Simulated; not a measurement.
# Fe6Mo2N8, a composed functional: a self-consistent calculation at fixed positions

Program: an electronic-structure code (development build), plane waves with its own PAW datasets. The cell is a known structure type with other elements put in, at an estimated volume. It was generated, and needn't be a real material.

## Input

Lengths are in Å, energies in eV and positions fractional. Keys for the starting density, mixing and convergence are left out.

```yaml
crystal:
  lattice:
    - [6.23960536, 0.0, 0.0]
    - [0.0, 5.40498963, 0.0]
    - [0.0, 0.0, 5.06056884]
  atoms:
    - { symbol: Fe, position: [0.2512, 0.8455, 0.6592] }
    - { symbol: Fe, position: [0.2488, 0.1545, 0.1592] }
    - { symbol: Fe, position: [0.7488, 0.8455, 0.6592] }
    - { symbol: Fe, position: [0.7512, 0.1545, 0.1592] }
    - { symbol: Fe, position: [0.0, 0.3205, 0.6775] }
    - { symbol: Fe, position: [0.5, 0.6795, 0.1775] }
    - { symbol: Mo, position: [0.0, 0.674, 0.16] }
    - { symbol: Mo, position: [0.5, 0.326, 0.66] }
    - { symbol: "N", position: [0.752, 0.842, 0.025] }
    - { symbol: "N", position: [0.748, 0.158, 0.525] }
    - { symbol: "N", position: [0.248, 0.842, 0.025] }
    - { symbol: "N", position: [0.252, 0.158, 0.525] }
    - { symbol: "N", position: [0.0, 0.295, 0.104] }
    - { symbol: "N", position: [0.5, 0.705, 0.604] }
    - { symbol: "N", position: [0.0, 0.68, 0.59] }
    - { symbol: "N", position: [0.5, 0.32, 0.09] }
kpoints:
  mp_grid: { grid: [3, 4, 4], shift: [0.5, 0.5, 0.0] }
magnetization:
  spin_polarized: false
scf:
  occupations: { method: fermi_dirac }
  lower_state_search: "off"
hamiltonian:
  pseudopotentials: { kind: paw }
  xc: { exchange: pbe, correlation: pbe }
basis:
  ecutwfc: 420
```

## Result

- Free energy: -39865.6530 eV per cell, -2491.6033 eV per atom (its zero depends on the PAW datasets)
- Energy extrapolated to zero smearing: -39865.4178 eV per cell
- Valence electrons: 164
- k-points at the start of the run: 12
- Spin: not polarised

Electrons near each atom are the smooth valence density's integral over a sphere (radii in Å: Fe 1.40, Mo 1.40, N 1.02). The spheres may overlap, only waves up to 11 Å⁻¹ are summed, and the values aren't ionic charges.

| Atom | Electrons |
|---|---|
| Fe 1 | 17.27 |
| Fe 2 | 17.27 |
| Fe 3 | 17.27 |
| Fe 4 | 17.27 |
| Fe 5 | 16.05 |
| Fe 6 | 16.05 |
| Mo 7 | 13.15 |
| Mo 8 | 13.15 |
| N 9 | 5.13 |
| N 10 | 5.13 |
| N 11 | 5.13 |
| N 12 | 5.13 |
| N 13 | 5.10 |
| N 14 | 5.10 |
| N 15 | 4.97 |
| N 16 | 4.97 |

Long-wave Fourier components of the smooth valence density, as its integral over the cell times exp(-iG·r), in electrons:

| h k l | d, Å | Re | Im |
|---|---|---|---|
| 0 1 0 | 5.405 | 12.9 | 0.00 |
| 1 1 0 | 4.085 | 0.00 | -6.86 |
| 1 -1 0 | 4.085 | 0.00 | 6.86 |
| 1 0 1 | 3.930 | -1.11 | 6.08 |
| 1 0 -1 | 3.930 | -1.11 | -6.08 |
| 0 1 1 | 3.694 | -6.99 | -2.70 |
| 0 1 -1 | 3.694 | 6.99 | -2.70 |
| 1 1 1 | 3.179 | 1.66 | -3.40 |
| 1 1 -1 | 3.179 | 1.66 | 3.40 |
| 1 -1 1 | 3.179 | 1.66 | -3.40 |
| 1 -1 -1 | 3.179 | 1.66 | 3.40 |
| 2 0 0 | 3.120 | -7.34 | 0.00 |
| 0 2 0 | 2.703 | -51.1 | 0.00 |
| 2 1 0 | 2.702 | -50.7 | 0.00 |

This state isn't known to be the ground state.
